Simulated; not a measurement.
# CoCr, PBE: a self-consistent calculation at fixed positions

Program: an electronic-structure code (development build), plane waves with its own PAW datasets. The cell is a known structure type with other elements put in, then strained and with its atoms displaced. It was generated, and needn't be a real material.

## Input

Lengths are in Å, energies in eV and positions fractional. Keys for the starting density, mixing and convergence are left out.

```yaml
crystal:
  lattice:
    - [2.674625, 0.038102, 0.008939]
    - [0.038102, 2.603084, -0.012538]
    - [0.008939, -0.012538, 2.649168]
  atoms:
    - { symbol: Co, position: [0.955099, 0.949594, 0.958511] }
    - { symbol: Cr, position: [0.402152, 0.469456, 0.448008] }
kpoints:
  mp_grid: { grid: [7, 7, 7], shift: [0.0, 0.0, 0.0] }
magnetization:
  spin_polarized: false
scf:
  occupations: { method: methfessel_paxton, width: 0.029 }
  lower_state_search: "off"
hamiltonian:
  pseudopotentials: { kind: paw }
  xc: pbe
basis:
  ecutwfc: 420
```

## Result

- Free energy: -8502.3708 eV per cell, -4251.1854 eV per atom (its zero depends on the PAW datasets)
- Energy extrapolated to zero smearing: -8502.3708 eV per cell
- Valence electrons: 31
- k-points at the start of the run: 172
- Spin: not polarised

Electrons near each atom are the smooth valence density's integral over a sphere (radii in Å: Co 1.39, Cr 1.40). The spheres may overlap, only waves up to 11 Å⁻¹ are summed, and the values aren't ionic charges.

| Atom | Electrons |
|---|---|
| Co 1 | 18.11 |
| Cr 2 | 14.69 |

Long-wave Fourier components of the smooth valence density, as its integral over the cell times exp(-iG·r), in electrons:

| h k l | d, Å | Re | Im |
|---|---|---|---|
| 1 0 0 | 2.674 | 4.31 | -1.74 |
| 0 0 1 | 2.649 | 3.22 | 0.26 |
| 0 1 0 | 2.602 | 2.75 | 2.03 |
| 1 1 0 | 1.892 | 11.7 | 9.55 |
| 1 0 1 | 1.888 | 11.4 | 9.63 |
| 1 0 -1 | 1.875 | 14.8 | 1.92 |
| 0 1 -1 | 1.865 | 14.9 | -0.31 |
| 0 1 1 | 1.847 | 12.6 | 7.80 |
| 1 -1 0 | 1.838 | 14.2 | 2.12 |
| 1 1 -1 | 1.541 | 2.73 | 0.27 |
| 1 1 1 | 1.538 | 2.76 | 1.30 |
| 1 -1 1 | 1.519 | 3.62 | -1.49 |
| 1 -1 -1 | 1.502 | 2.29 | -2.47 |
| 2 0 0 | 1.337 | 6.29 | 6.57 |

This state isn't known to be the ground state.
